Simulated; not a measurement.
# Ag2Ni2S4, r2SCAN +U: a self-consistent calculation at fixed positions

Program: an electronic-structure code (development build), plane waves with its own PAW datasets. The cell is a known structure type with other elements put in, at an estimated volume. It was generated, and needn't be a real material.

## Input

Lengths are in Å, energies in eV and positions fractional. Keys for the starting density, mixing and convergence are left out.

```yaml
crystal:
  lattice:
    - [0.0, 5.51481026, 0.0]
    - [5.51481026, 0.0, 0.0]
    - [2.75740513, 2.75740513, -4.92616706]
  atoms:
    - { symbol: Ag, position: [0.0, 0.0, 0.0] }
    - { symbol: Ag, position: [0.75, 0.25, 0.5] }
    - { symbol: Ni, position: [0.5, 0.5, 0.0] }
    - { symbol: Ni, position: [0.25, 0.75, 0.5] }
    - { symbol: S, position: [0.375, 0.405, 0.75] }
    - { symbol: S, position: [0.595, 0.125, 0.25] }
    - { symbol: S, position: [0.875, 0.845, 0.75] }
    - { symbol: S, position: [0.155, 0.625, 0.25] }
kpoints:
  mp_grid: { grid: [4, 4, 4], shift: [0.0, 0.0, 0.0] }
magnetization:
  spin_polarized: true
scf:
  occupations: { method: fermi_dirac }
hamiltonian:
  pseudopotentials: { kind: paw }
  xc: r2scan
  hubbard:
    projectors: all-electron-ortho-atomic
    sites: [{ species: Ni, l: d, u_eff: 2.53 }]
basis:
  ecutwfc: 500
```

## Result

- Free energy: -30521.0609 eV per cell, -3815.1326 eV per atom (its zero depends on the PAW datasets)
- Energy extrapolated to zero smearing: -30520.9893 eV per cell
- Valence electrons: 98
- k-points at the start of the run: 36 (the crystal's symmetry wasn't imposed)
- Spin: collinear
- Total spin moment of the cell: about 0.0 μB

Electrons near each atom are the smooth valence density's integral over a sphere (radii in Å: Ag 1.40, Ni 1.38, S 1.32). The spheres may overlap, only waves up to 11 Å⁻¹ are summed, and the values aren't ionic charges. The spin moments are the program's own, from other spheres that don't overlap.

| Atom | Electrons | Spin moment, μB |
|---|---|---|
| Ag 1 | 18.24 | -0.01 |
| Ag 2 | 18.24 | 0.01 |
| Ni 3 | 17.85 | -1.30 |
| Ni 4 | 17.85 | 1.30 |
| S 5 | 5.53 | 0.00 |
| S 6 | 5.53 | 0.00 |
| S 7 | 5.53 | -0.01 |
| S 8 | 5.53 | 0.01 |

Long-wave Fourier components of the smooth valence density, as its integral over the cell times exp(-iG·r), in electrons:

| h k l | d, Å | Re | Im |
|---|---|---|---|
| 0 1 0 | 4.812 | -1.05 | 1.06 |
| 0 1 1 | 4.812 | -1.04 | -1.07 |
| 1 0 0 | 4.812 | -1.07 | -1.04 |
| 1 0 1 | 4.812 | -1.06 | 1.05 |
| 1 1 0 | 3.058 | 52.8 | 10.5 |
| 1 1 2 | 3.058 | 52.8 | -10.5 |
| 1 -1 1 | 3.058 | 52.8 | 10.6 |
| 1 -1 -1 | 3.058 | 52.7 | -10.7 |
| 0 1 2 | 2.822 | -0.43 | 0.37 |
| 0 1 -1 | 2.822 | -0.45 | -0.40 |
| 1 0 2 | 2.822 | -0.40 | -0.45 |
| 1 0 -1 | 2.822 | -0.37 | 0.43 |
| 0 2 1 | 2.757 | 41.0 | 0.02 |
| 2 0 1 | 2.757 | 41.0 | -0.02 |

This state isn't known to be the ground state.
